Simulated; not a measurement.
# OsCs2Cl6, PBE +U: a self-consistent calculation at fixed positions

Program: an electronic-structure code (development build), plane waves with its own PAW datasets. The cell is a known structure type with other elements put in, at an estimated volume. It was generated, and needn't be a real material.

## Input

Lengths are in Å, energies in eV and positions fractional. Keys for the starting density, mixing and convergence are left out.

```yaml
crystal:
  lattice:
    - [0.0, 5.32769871, 5.32769871]
    - [5.32769871, 0.0, 5.32769871]
    - [5.32769871, 5.32769871, 0.0]
  atoms:
    - { symbol: Os, position: [0.0, 0.0, 0.0], spin: 4.0 }
    - { symbol: Cs, position: [0.25, 0.25, 0.25] }
    - { symbol: Cs, position: [0.75, 0.75, 0.75] }
    - { symbol: Cl, position: [0.781294181, 0.218705819, 0.218705819] }
    - { symbol: Cl, position: [0.218705819, 0.781294181, 0.781294181] }
    - { symbol: Cl, position: [0.218705819, 0.781294181, 0.218705819] }
    - { symbol: Cl, position: [0.781294181, 0.218705819, 0.781294181] }
    - { symbol: Cl, position: [0.218705819, 0.218705819, 0.781294181] }
    - { symbol: Cl, position: [0.781294181, 0.781294181, 0.218705819] }
kpoints:
  mp_grid: { grid: [3, 3, 3], shift: [0.0, 0.0, 0.0] }
magnetization:
  spin_polarized: true
scf:
  occupations: { method: fermi_dirac, width: 0.0113 }
hamiltonian:
  pseudopotentials: { kind: paw }
  xc: pbe
  hubbard:
    projectors: all-electron-ortho-atomic
    sites: [{ species: Os, l: d, u_eff: 1.88 }]
basis:
  ecutwfc: 420
```

## Result

- Free energy: -29212.6324 eV per cell, -3245.8480 eV per atom (its zero depends on the PAW datasets)
- Energy extrapolated to zero smearing: -29212.6324 eV per cell
- Valence electrons: 76
- k-points at the start of the run: 14 (the crystal's symmetry wasn't imposed)
- Spin: collinear
- Total spin moment of the cell: about 2.0 μB

Electrons near each atom are the smooth valence density's integral over a sphere (radii in Å: Os 1.40, Cs 1.40, Cl 1.28). The spheres may overlap, only waves up to 11 Å⁻¹ are summed, and the values aren't ionic charges. The spin moments are the program's own, from other spheres that don't overlap.

| Atom | Electrons | Spin moment, μB |
|---|---|---|
| Os 1 | 14.88 | 1.20 |
| Cs 2 | 6.67 | 0.01 |
| Cs 3 | 6.67 | 0.01 |
| Cl 4 | 6.26 | 0.04 |
| Cl 5 | 6.26 | 0.04 |
| Cl 6 | 6.26 | 0.04 |
| Cl 7 | 6.26 | 0.04 |
| Cl 8 | 6.26 | 0.04 |
| Cl 9 | 6.26 | 0.04 |

Eigenvalues of the Hubbard occupation matrices (spin up; spin down):

- Os 1 5d: 0.50 0.50 0.98 0.99 0.99; 0.27 0.27 0.46 0.46 0.98

Long-wave Fourier components of the smooth valence density, as its integral over the cell times exp(-iG·r), in electrons:

| h k l | d, Å | Re | Im |
|---|---|---|---|
| 0 0 1 | 6.152 | 20.6 | 0.00 |
| 0 1 0 | 6.152 | 20.6 | 0.00 |
| 1 0 0 | 6.152 | 20.6 | 0.00 |
| 1 1 1 | 6.152 | 20.6 | 0.00 |
| 0 1 1 | 5.328 | 13.0 | 0.00 |
| 1 0 1 | 5.328 | 13.0 | 0.00 |
| 1 1 0 | 5.328 | 13.0 | 0.00 |
| 0 1 -1 | 3.767 | 11.6 | 0.00 |
| 1 0 -1 | 3.767 | 11.7 | 0.00 |
| 1 1 2 | 3.767 | 11.7 | 0.00 |
| 1 2 1 | 3.767 | 11.6 | 0.00 |
| 1 -1 0 | 3.767 | 11.6 | 0.00 |
| 2 1 1 | 3.767 | 11.7 | 0.00 |
| 0 1 2 | 3.213 | 8.24 | 0.00 |

This state isn't known to be the ground state.
